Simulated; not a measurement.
# O6Se2Ag6N2, PBE: a self-consistent calculation at fixed positions

Program: an electronic-structure code (development build), plane waves with its own PAW datasets. The cell is disordered. It was generated, and needn't be a real material.

## Input

Lengths are in Å, energies in eV and positions fractional. Keys for the starting density, mixing and convergence are left out.

```yaml
crystal:
  lattice:
    - [5.083571, 0.442417, 1.046205]
    - [-0.921358, 7.781159, -0.689671]
    - [0.285649, 0.077002, 6.653886]
  atoms:
    - { symbol: O, position: [0.158393, 0.8867, 0.554862] }
    - { symbol: O, position: [0.649245, 0.73012, 0.141325] }
    - { symbol: O, position: [0.424731, 0.991501, 0.336419] }
    - { symbol: O, position: [0.511608, 0.496181, 0.559845] }
    - { symbol: O, position: [0.317921, 0.695352, 0.36024] }
    - { symbol: O, position: [0.969499, 0.086193, 0.812255] }
    - { symbol: Se, position: [0.782182, 0.708475, 0.66737] }
    - { symbol: Se, position: [0.837616, 0.904541, 0.355845] }
    - { symbol: Ag, position: [0.263098, 0.801607, 0.006167] }
    - { symbol: Ag, position: [0.741051, 0.229312, 0.576216] }
    - { symbol: Ag, position: [0.900947, 0.512155, 0.26608] }
    - { symbol: Ag, position: [0.165397, 0.171073, 0.170722] }
    - { symbol: Ag, position: [0.079884, 0.462405, 0.789635] }
    - { symbol: Ag, position: [0.515423, 0.456076, 0.990766] }
    - { symbol: "N", position: [0.639266, 0.066298, 0.036045] }
    - { symbol: "N", position: [0.353875, 0.070772, 0.793987] }
kpoints:
  mp_grid: { grid: [4, 3, 3], shift: [0.5, 0.5, 0.5] }
magnetization:
  spin_polarized: false
scf:
  occupations: { method: fermi_dirac }
  lower_state_search: "off"
hamiltonian:
  pseudopotentials: { kind: paw }
  xc: pbe
basis:
  ecutwfc: 420
```

## Result

- Free energy: -60621.6090 eV per cell, -3788.8506 eV per atom (its zero depends on the PAW datasets)
- Energy extrapolated to zero smearing: -60621.4229 eV per cell
- Valence electrons: 192
- k-points at the start of the run: 18
- Spin: not polarised

Electrons near each atom are the smooth valence density's integral over a sphere (radii in Å: O 0.95, Se 1.40, Ag 1.40, N 1.02). The spheres may overlap, only waves up to 11 Å⁻¹ are summed, and the values aren't ionic charges.

| Atom | Electrons |
|---|---|
| O 1 | 5.24 |
| O 2 | 5.33 |
| O 3 | 5.29 |
| O 4 | 5.34 |
| O 5 | 5.21 |
| O 6 | 5.25 |
| Se 7 | 14.64 |
| Se 8 | 14.66 |
| Ag 9 | 17.79 |
| Ag 10 | 17.80 |
| Ag 11 | 17.84 |
| Ag 12 | 17.84 |
| Ag 13 | 17.85 |
| Ag 14 | 17.85 |
| N 15 | 4.15 |
| N 16 | 4.18 |

Long-wave Fourier components of the smooth valence density, as its integral over the cell times exp(-iG·r), in electrons:

| h k l | d, Å | Re | Im |
|---|---|---|---|
| 0 1 0 | 7.837 | -12.1 | 6.92 |
| 0 0 1 | 6.443 | 8.07 | -7.05 |
| 0 1 -1 | 5.162 | -16.6 | 13.9 |
| 1 0 0 | 5.050 | 14.2 | 7.93 |
| 0 1 1 | 4.811 | -3.79 | -14.2 |
| 1 0 1 | 4.540 | -16.7 | -37.7 |
| 1 -1 0 | 4.302 | -0.54 | -7.91 |
| 1 1 0 | 4.190 | 2.01 | -13.3 |
| 1 -1 1 | 4.066 | 2.08 | -8.03 |
| 0 2 0 | 3.918 | 9.31 | 1.32 |
| 1 1 1 | 3.804 | -10.8 | -4.17 |
| 1 0 -1 | 3.579 | -7.82 | -32.8 |
| 0 2 -1 | 3.460 | 10.5 | 6.91 |
| 1 1 -1 | 3.279 | 15.7 | -21.3 |

This state isn't known to be the ground state.
